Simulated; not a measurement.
# Se4Cm2, a composed functional: a self-consistent calculation at fixed positions

Program: an electronic-structure code (development build), plane waves with its own PAW datasets. The cell matches entry 9008340 of the Crystallography Open Database, at 1.032 times its volume per atom.

## Input

Lengths are in Å, energies in eV and positions fractional. Keys for the starting density, mixing and convergence are left out.

```yaml
crystal:
  lattice:
    - [4.13895, 0.0, 0.0]
    - [0.0, 4.13895, 0.0]
    - [0.0, 0.0, 8.456756]
  atoms:
    - { symbol: Se, position: [0.0, 0.0, 0.0] }
    - { symbol: Se, position: [0.5, 0.5, 0.0] }
    - { symbol: Se, position: [0.5, 0.0, 0.63] }
    - { symbol: Se, position: [0.0, 0.5, 0.37] }
    - { symbol: Cm, position: [0.5, 0.0, 0.27] }
    - { symbol: Cm, position: [0.0, 0.5, 0.73] }
kpoints:
  mp_grid: { grid: [4, 4, 2], shift: [0.5, 0.5, 0.0] }
magnetization:
  spin_polarized: false
scf:
  occupations: { method: fermi_dirac }
  lower_state_search: "off"
hamiltonian:
  pseudopotentials: { kind: paw }
  xc:
    exchange: { pbe: { weight: 1.0, kappa: 1.232, mu: 0.2758 } }
    correlation: lyp
basis:
  ecutwfc: 420
```

## Result

- Free energy: -54646.8569 eV per cell, -9107.8095 eV per atom (its zero depends on the PAW datasets)
- Energy extrapolated to zero smearing: -54646.3207 eV per cell
- Valence electrons: 100
- k-points at the start of the run: 6
- Spin: not polarised

Electrons near each atom are the smooth valence density's integral over a sphere (radii in Å: Se 1.40, Cm 1.40). The spheres may overlap, only waves up to 11 Å⁻¹ are summed, and the values aren't ionic charges.

| Atom | Electrons |
|---|---|
| Se 1 | 14.98 |
| Se 2 | 14.98 |
| Se 3 | 15.10 |
| Se 4 | 15.10 |
| Cm 5 | 15.46 |
| Cm 6 | 15.46 |

Long-wave Fourier components of the smooth valence density, as its integral over the cell times exp(-iG·r), in electrons:

| h k l | d, Å | Re | Im |
|---|---|---|---|
| 0 0 1 | 8.457 | 5.38 | 0.00 |
| 0 0 2 | 4.228 | -0.30 | 0.00 |
| 0 1 1 | 3.718 | 0.00 | -5.00 |
| 0 1 -1 | 3.718 | 0.00 | 5.00 |
| 1 0 1 | 3.718 | 0.00 | 5.00 |
| 1 0 -1 | 3.718 | 0.00 | -5.00 |
| 0 1 2 | 2.958 | 0.00 | -17.0 |
| 0 1 -2 | 2.958 | 0.00 | 17.0 |
| 1 0 2 | 2.958 | 0.00 | 17.0 |
| 1 0 -2 | 2.958 | 0.00 | -17.0 |
| 1 1 0 | 2.927 | -18.9 | 0.00 |
| 1 -1 0 | 2.927 | -18.9 | 0.00 |
| 0 0 3 | 2.819 | 43.5 | 0.00 |
| 1 1 1 | 2.766 | 37.0 | 0.00 |

This state isn't known to be the ground state.
